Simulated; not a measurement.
# O6CaBa2Cl, PBE: a self-consistent calculation at fixed positions

Program: an electronic-structure code (development build), plane waves with its own PAW datasets. The cell is a known structure type with other elements put in, at an estimated volume. It was generated, and needn't be a real material.

## Input

Lengths are in Å, energies in eV and positions fractional. Keys for the starting density, mixing and convergence are left out.

```yaml
crystal:
  lattice:
    - [0.0, 4.287298, 4.287298]
    - [4.287298, 0.0, 4.287298]
    - [4.287298, 4.287298, 0.0]
  atoms:
    - { symbol: O, position: [0.77, 0.23, 0.23] }
    - { symbol: O, position: [0.23, 0.77, 0.23] }
    - { symbol: O, position: [0.23, 0.77, 0.77] }
    - { symbol: O, position: [0.77, 0.23, 0.77] }
    - { symbol: O, position: [0.23, 0.23, 0.77] }
    - { symbol: O, position: [0.77, 0.77, 0.23] }
    - { symbol: Ca, position: [0.0, 0.0, 0.0] }
    - { symbol: Ba, position: [0.25, 0.25, 0.25] }
    - { symbol: Ba, position: [0.75, 0.75, 0.75] }
    - { symbol: Cl, position: [0.5, 0.5, 0.5] }
kpoints:
  mp_grid: { grid: [4, 4, 4], shift: [0.0, 0.0, 0.0] }
magnetization:
  spin_polarized: false
scf:
  occupations: { method: methfessel_paxton, width: 0.277 }
  lower_state_search: "off"
hamiltonian:
  pseudopotentials: { kind: paw }
  xc: pbe
basis:
  ecutwfc: 420
```

## Result

- Free energy: -18194.2604 eV per cell, -1819.4260 eV per atom (its zero depends on the PAW datasets)
- Energy extrapolated to zero smearing: -18194.2556 eV per cell
- Valence electrons: 73
- k-points at the start of the run: 8
- Spin: not polarised

Electrons near each atom are the smooth valence density's integral over a sphere (radii in Å: O 0.95, Ca 1.40, Ba 1.40, Cl 1.28). The spheres may overlap, only waves up to 11 Å⁻¹ are summed, and the values aren't ionic charges.

| Atom | Electrons |
|---|---|
| O 1 | 5.47 |
| O 2 | 5.47 |
| O 3 | 5.47 |
| O 4 | 5.47 |
| O 5 | 5.47 |
| O 6 | 5.47 |
| Ca 7 | 10.09 |
| Ba 8 | 7.30 |
| Ba 9 | 7.30 |
| Cl 10 | 5.77 |

Long-wave Fourier components of the smooth valence density, as its integral over the cell times exp(-iG·r), in electrons:

| h k l | d, Å | Re | Im |
|---|---|---|---|
| 0 0 1 | 4.950 | 6.76 | 0.00 |
| 0 1 0 | 4.950 | 6.76 | 0.00 |
| 1 0 0 | 4.950 | 6.76 | 0.00 |
| 1 1 1 | 4.950 | 6.76 | 0.00 |
| 0 1 1 | 4.287 | 11.6 | 0.00 |
| 1 0 1 | 4.287 | 11.6 | 0.00 |
| 1 1 0 | 4.287 | 11.6 | 0.00 |
| 0 1 -1 | 3.032 | 7.57 | 0.00 |
| 1 0 -1 | 3.032 | 7.57 | 0.00 |
| 1 1 2 | 3.032 | 7.57 | 0.00 |
| 1 2 1 | 3.032 | 7.57 | 0.00 |
| 1 -1 0 | 3.032 | 7.57 | 0.00 |
| 2 1 1 | 3.032 | 7.57 | 0.00 |
| 0 1 2 | 2.585 | 1.44 | 0.00 |

This state isn't known to be the ground state.
